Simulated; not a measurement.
# Rh2Ge2Sm, PBE +U: a self-consistent calculation at fixed positions

Program: an electronic-structure code (development build), plane waves with its own PAW datasets. The cell is strained, with displaced atoms. It was generated, and needn't be a real material.

## Input

Lengths are in Å, energies in eV and positions fractional. Keys for the starting density, mixing and convergence are left out.

```yaml
crystal:
  lattice:
    - [0.049008, 4.013344, 0.029744]
    - [4.127047, 0.049008, -0.071783]
    - [2.178235, 1.993798, -5.210957]
  atoms:
    - { symbol: Rh, position: [0.73244, 0.278277, 0.472043], spin: 0.0 }
    - { symbol: Rh, position: [0.251887, 0.722138, 0.501542], spin: -2.28 }
    - { symbol: Ge, position: [0.372495, 0.37583, 0.261449], spin: 0.6 }
    - { symbol: Ge, position: [0.624213, 0.657083, 0.767916], spin: 0.6 }
    - { symbol: Sm, position: [0.010973, 0.019928, 0.986704], spin: 2.0 }
kpoints:
  mp_grid: { grid: [5, 5, 4], shift: [0.5, 0.5, 0.5] }
magnetization:
  spin_polarized: true
scf:
  occupations: { method: methfessel_paxton, width: 0.0426 }
  lower_state_search: "off"
hamiltonian:
  pseudopotentials: { kind: paw }
  xc: pbe
  hubbard:
    projectors: all-electron-ortho-atomic
    sites: [{ species: Rh, l: d, u_eff: 0.85 }]
basis:
  ecutwfc: 420
```

## Result

- Free energy: -29642.2443 eV per cell, -5928.4489 eV per atom (its zero depends on the PAW datasets)
- Valence electrons: 78
- Spin: collinear
- Total spin moment of the cell: about 5.8 μB

Electrons near each atom are the smooth valence density's integral over a sphere (radii in Å: Rh 1.40, Ge 1.40, Sm 1.40). The spheres may overlap, only waves up to 11 Å⁻¹ are summed, and the values aren't ionic charges. The spin moments are the program's own, from other spheres that don't overlap.

| Atom | Electrons | Spin moment, μB |
|---|---|---|
| Rh 1 | 16.66 | 0.00 |
| Rh 2 | 16.57 | 0.00 |
| Ge 3 | 13.80 | 0.00 |
| Ge 4 | 13.35 | 0.00 |
| Sm 5 | 13.81 | 5.53 |

Long-wave Fourier components of the smooth valence density, as its integral over the cell times exp(-iG·r), in electrons:

| h k l | d, Å | Re | Im |
|---|---|---|---|
| 0 0 1 | 5.187 | -15.6 | -1.38 |
| 0 1 1 | 3.879 | -4.05 | 3.08 |
| 0 1 0 | 3.787 | -7.67 | 0.11 |
| 1 0 0 | 3.761 | -6.26 | -0.95 |
| 1 0 1 | 3.723 | -1.29 | 1.93 |
| 1 1 1 | 2.912 | 6.18 | -7.20 |
| 1 -1 0 | 2.841 | 6.87 | 1.57 |
| 0 1 2 | 2.697 | 18.5 | -2.74 |
| 1 0 -1 | 2.639 | 19.3 | 0.13 |
| 0 1 -1 | 2.605 | 25.8 | -2.11 |
| 1 0 2 | 2.600 | 14.7 | -2.33 |
| 0 0 2 | 2.594 | 7.92 | 7.56 |
| 1 1 2 | 2.554 | 27.6 | 3.05 |
| 1 -1 -1 | 2.529 | 27.1 | -0.37 |

This state isn't known to be the ground state. An open f shell has many self-consistent states, and a run often ends in a higher one.
